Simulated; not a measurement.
# GdTl3, PBE: a self-consistent calculation at fixed positions

Program: an electronic-structure code (development build), plane waves with its own PAW datasets. The cell matches entry 1523857 of the Crystallography Open Database, at 1.049 times its volume per atom.

## Input

Lengths are in Å, energies in eV and positions fractional. Keys for the starting density, mixing and convergence are left out.

```yaml
crystal:
  lattice:
    - [4.76501149, 0.0, 0.0]
    - [0.0, 4.76501149, 0.0]
    - [0.0, 0.0, 4.76501149]
  atoms:
    - { symbol: Gd, position: [0.0, 0.0, 0.0], spin: 7, spin_axis: [1.0, 0.0, 0.0] }
    - { symbol: Tl, position: [0.0, 0.5, 0.5] }
    - { symbol: Tl, position: [0.5, 0.0, 0.5] }
    - { symbol: Tl, position: [0.5, 0.5, 0.0] }
kpoints:
  mp_grid: { grid: [4, 4, 4], shift: [0.0, 0.0, 0.0] }
magnetization:
  noncollinear: true
  spin_orbit: false
  spin_spiral: { q: [0.5, 0.0, 0.0] }
scf:
  occupations: { method: fermi_dirac }
hamiltonian:
  pseudopotentials: { kind: paw }
  xc: pbe
basis:
  ecutwfc: 420
```

## Result

- Free energy: -43665.8572 eV per cell, -10916.4643 eV per atom (its zero depends on the PAW datasets)
- Energy extrapolated to zero smearing: -43665.8080 eV per cell
- Valence electrons: 57
- k-points at the start of the run: 18
- Spin: spinor wavefunctions

Electrons near each atom are the smooth valence density's integral over a sphere (radii in Å: Gd 1.40, Tl 1.40). The spheres may overlap, only waves up to 11 Å⁻¹ are summed, and the values aren't ionic charges. The spin moments are the program's own, under a smooth weight round each atom that overlaps its neighbours', so an atom can show some of a neighbour's spin and they needn't add up to the total. Each is in the spiral's frame at its atom.

| Atom | Electrons | Spin moment (x, y, z), μB |
|---|---|---|
| Gd 1 | 15.68 | 6.62, 0.00, 0.00 |
| Tl 2 | 11.33 | 0.00, 0.00, 0.00 |
| Tl 3 | 11.33 | 0.00, 0.00, 0.00 |
| Tl 4 | 11.33 | 0.00, 0.00, 0.00 |

Long-wave Fourier components of the smooth valence density, as its integral over the cell times exp(-iG·r), in electrons:

| h k l | d, Å | Re | Im |
|---|---|---|---|
| 0 0 1 | 4.765 | 4.09 | 0.00 |
| 0 1 0 | 4.765 | 4.09 | 0.00 |
| 1 0 0 | 4.765 | 4.09 | 0.00 |
| 0 1 1 | 3.369 | 3.56 | 0.00 |
| 0 1 -1 | 3.369 | 3.56 | 0.00 |
| 1 0 1 | 3.369 | 3.56 | 0.00 |
| 1 0 -1 | 3.369 | 3.56 | 0.00 |
| 1 1 0 | 3.369 | 3.56 | 0.00 |
| 1 -1 0 | 3.369 | 3.56 | 0.00 |
| 1 1 1 | 2.751 | 28.3 | 0.00 |
| 1 1 -1 | 2.751 | 28.3 | 0.00 |
| 1 -1 1 | 2.751 | 28.3 | 0.00 |
| 1 -1 -1 | 2.751 | 28.3 | 0.00 |
| 0 0 2 | 2.382 | 23.6 | 0.00 |

This state isn't known to be the ground state.
